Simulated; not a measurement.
# I4Sr4H2, PBE: a self-consistent calculation at fixed positions

Program: an electronic-structure code (development build), plane waves with its own PAW datasets. The cell is a known structure type with other elements put in, at an estimated volume. It was generated, and needn't be a real material.

## Input

Lengths are in Å, energies in eV and positions fractional. Keys for the starting density, mixing and convergence are left out.

```yaml
crystal:
  lattice:
    - [0.0, 0.0, 6.428974]
    - [7.359839, 0.0, 0.0]
    - [3.67992, 6.431655, -3.214487]
  atoms:
    - { symbol: I, position: [0.84922, 0.29914, 0.69844] }
    - { symbol: I, position: [0.15078, 0.70086, 0.30156] }
    - { symbol: I, position: [0.65078, 0.99758, 0.30156] }
    - { symbol: I, position: [0.34922, 0.00242, 0.69844] }
    - { symbol: Sr, position: [0.59013, 0.58214, 0.18026] }
    - { symbol: Sr, position: [0.40987, 0.41786, 0.81974] }
    - { symbol: Sr, position: [0.90987, 0.7624, 0.81974] }
    - { symbol: Sr, position: [0.09013, 0.2376, 0.18026] }
    - { symbol: H, position: [0.25, 0.5, 0.0] }
    - { symbol: H, position: [0.75, 0.5, 0.0] }
kpoints:
  mp_grid: { grid: [3, 3, 3], shift: [0.0, 0.0, 0.0] }
magnetization:
  spin_polarized: false
scf:
  occupations: { method: fermi_dirac }
  lower_state_search: "off"
hamiltonian:
  pseudopotentials: { kind: paw }
  xc: pbe
basis:
  ecutwfc: 420
```

## Result

- Free energy: -44270.5373 eV per cell, -4427.0537 eV per atom (its zero depends on the PAW datasets)
- Energy extrapolated to zero smearing: -44270.4296 eV per cell
- Valence electrons: 110
- k-points at the start of the run: 8
- Spin: not polarised

Electrons near each atom are the smooth valence density's integral over a sphere (radii in Å: I 1.40, Sr 1.40, H 0.66). The spheres may overlap, only waves up to 11 Å⁻¹ are summed, and the values aren't ionic charges.

| Atom | Electrons |
|---|---|
| I 1 | 15.14 |
| I 2 | 15.14 |
| I 3 | 15.14 |
| I 4 | 15.14 |
| Sr 5 | 8.07 |
| Sr 6 | 8.07 |
| Sr 7 | 8.07 |
| Sr 8 | 8.07 |
| H 9 | 0.68 |
| H 10 | 0.68 |

Long-wave Fourier components of the smooth valence density, as its integral over the cell times exp(-iG·r), in electrons:

| h k l | d, Å | Re | Im |
|---|---|---|---|
| 0 0 1 | 6.432 | -3.41 | 0.00 |
| 0 1 1 | 6.388 | 6.09 | 0.00 |
| 0 1 0 | 6.388 | 6.09 | 0.00 |
| 1 1 1 | 3.868 | 18.2 | 0.00 |
| 1 1 -1 | 3.868 | -18.2 | 0.00 |
| 1 -1 0 | 3.868 | -18.2 | 0.00 |
| 1 -1 -2 | 3.868 | 18.2 | 0.00 |
| 0 1 2 | 3.705 | -27.6 | 0.00 |
| 0 1 -1 | 3.705 | -27.6 | 0.00 |
| 0 2 1 | 3.680 | -24.6 | 0.00 |
| 0 0 2 | 3.216 | -45.2 | 0.00 |
| 2 0 -1 | 3.215 | 61.0 | 0.00 |
| 0 2 2 | 3.194 | 0.98 | 0.00 |
| 0 2 0 | 3.194 | 0.98 | 0.00 |

This state isn't known to be the ground state.
